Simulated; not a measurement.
# LuGe3, a composed functional: a self-consistent calculation at fixed positions

Program: an electronic-structure code (development build), plane waves with its own PAW datasets. The cell is a known structure type with other elements put in, at an estimated volume. It was generated, and needn't be a real material.

## Input

Lengths are in Å, energies in eV and positions fractional. Keys for the starting density, mixing and convergence are left out.

```yaml
crystal:
  lattice:
    - [4.185936, 0.0, 0.0]
    - [0.0, 4.185936, 0.0]
    - [0.0, 0.0, 4.185936]
  atoms:
    - { symbol: Lu, position: [0.0, 0.0, 0.0] }
    - { symbol: Ge, position: [0.0, 0.5, 0.5] }
    - { symbol: Ge, position: [0.5, 0.0, 0.5] }
    - { symbol: Ge, position: [0.5, 0.5, 0.0] }
kpoints:
  mp_grid: { grid: [3, 3, 3], shift: [0, 0, 0] }
magnetization:
  spin_polarized: false
scf:
  occupations: { method: gaussian, width: 0.2472 }
hamiltonian:
  pseudopotentials: { kind: paw }
  xc: { preset: r2scan0, exx: 0.098 }
basis:
  ecutwfc: 500
```

## Result

The hybrid ran on the mesh above. Its free energy and density were then corrected to a 4×4×4 mesh, by adding the change that an r2SCAN run showed between the two meshes.

- Free energy: -27650.3857 eV per cell, -6912.5964 eV per atom (its zero depends on the PAW datasets)
- Valence electrons: 67
- k-points at the start of the run: 4
- Spin: not polarised

Electrons near each atom are the smooth valence density's integral over a sphere (radii in Å: Lu 1.40, Ge 1.40). The spheres may overlap, only waves up to 11 Å⁻¹ are summed, and the values aren't ionic charges.

| Atom | Electrons |
|---|---|
| Lu 1 | 22.97 |
| Ge 2 | 12.93 |
| Ge 3 | 12.93 |
| Ge 4 | 12.93 |

Long-wave Fourier components of the smooth valence density, as the integral over the cell of the density times exp(-iG·r), in electrons:

| h k l | d, Å | Re | Im |
|---|---|---|---|
| 0 0 1 | 4.186 | 8.82 | 0.00 |
| 0 1 0 | 4.186 | 8.82 | 0.00 |
| 1 0 0 | 4.186 | 8.82 | 0.00 |
| 0 1 1 | 2.960 | 7.37 | 0.00 |
| 0 1 -1 | 2.960 | 7.37 | 0.00 |
| 1 0 1 | 2.960 | 7.37 | 0.00 |
| 1 0 -1 | 2.960 | 7.37 | 0.00 |
| 1 1 0 | 2.960 | 7.37 | 0.00 |
| 1 -1 0 | 2.960 | 7.37 | 0.00 |
| 1 1 1 | 2.417 | 40.0 | 0.00 |
| 1 1 -1 | 2.417 | 40.0 | 0.00 |
| 1 -1 1 | 2.417 | 40.0 | 0.00 |
| 1 -1 -1 | 2.417 | 40.0 | 0.00 |
| 0 0 2 | 2.093 | 35.7 | 0.00 |

This state isn't known to be the ground state.
